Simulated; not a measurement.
# Co3S2Sn2, r2SCAN +U: a self-consistent calculation at fixed positions

Program: an electronic-structure code (development build), plane waves with its own PAW datasets. The cell is strained, with displaced atoms. It was generated, and needn't be a real material.

## Input

Lengths are in Å, energies in eV and positions fractional. Keys for the starting density, mixing and convergence are left out.

```yaml
crystal:
  lattice:
    - [2.610243, 4.69798, 0.047131]
    - [-2.822974, 4.8208, 0.028348]
    - [0.086252, -3.137329, 4.440428]
  atoms:
    - { symbol: Co, position: [0.011308, 0.007048, 0.494908] }
    - { symbol: Co, position: [0.531733, 0.037612, 0.532204] }
    - { symbol: Co, position: [0.974902, 0.514565, 0.476994] }
    - { symbol: S, position: [0.27409, 0.343314, 0.869882] }
    - { symbol: S, position: [0.73877, 0.699156, 0.147071] }
    - { symbol: Sn, position: [0.49482, 0.499606, 0.513588] }
    - { symbol: Sn, position: [0.065186, 0.973964, 0.993921] }
kpoints:
  mp_grid: { grid: [4, 4, 4], shift: [0.5, 0.5, 0.0] }
magnetization:
  spin_polarized: true
scf:
  occupations: { method: fermi_dirac }
hamiltonian:
  pseudopotentials: { kind: paw }
  xc: r2scan
  hubbard:
    projectors: all-electron-ortho-atomic
    sites: [{ species: Co, l: d, u_eff: 1.88 }]
basis:
  ecutwfc: 500
```

## Result

- Free energy: -29281.7418 eV per cell, -4183.1060 eV per atom (its zero depends on the PAW datasets)
- Energy extrapolated to zero smearing: -29281.7125 eV per cell
- Valence electrons: 91
- k-points at the start of the run: 32
- Spin: collinear
- Total spin moment of the cell: about 3.6 μB

Electrons near each atom are the smooth valence density's integral over a sphere (radii in Å: Co 1.39, S 1.32, Sn 1.40). The spheres may overlap, only waves up to 11 Å⁻¹ are summed, and the values aren't ionic charges. The spin moments are the program's own, from other spheres that don't overlap.

| Atom | Electrons | Spin moment, μB |
|---|---|---|
| Co 1 | 16.74 | 1.51 |
| Co 2 | 16.84 | 1.50 |
| Co 3 | 17.09 | 1.18 |
| S 4 | 5.47 | -0.09 |
| S 5 | 5.64 | -0.08 |
| Sn 6 | 12.32 | -0.09 |
| Sn 7 | 12.19 | -0.01 |

Long-wave Fourier components of the smooth valence density, as its integral over the cell times exp(-iG·r), in electrons:

| h k l | d, Å | Re | Im |
|---|---|---|---|
| 0 1 0 | 4.528 | 10.5 | -0.59 |
| 0 0 1 | 4.465 | -38.2 | 1.38 |
| 1 1 -1 | 4.459 | 12.9 | -6.47 |
| 1 0 0 | 4.392 | 12.9 | -0.27 |
| 1 1 0 | 3.907 | 0.37 | 2.46 |
| 0 1 -1 | 3.903 | -2.01 | 0.87 |
| 1 0 -1 | 3.781 | -1.54 | -1.79 |
| 1 2 -1 | 2.793 | 6.16 | -2.25 |
| 0 1 1 | 2.750 | 5.76 | 6.43 |
| 1 0 1 | 2.731 | 5.00 | -11.1 |
| 1 1 -2 | 2.717 | 5.35 | -0.03 |
| 1 -1 0 | 2.715 | 6.02 | -7.18 |
| 2 1 -1 | 2.686 | 6.49 | 4.24 |
| 1 2 0 | 2.379 | 15.9 | 3.23 |

This state isn't known to be the ground state.
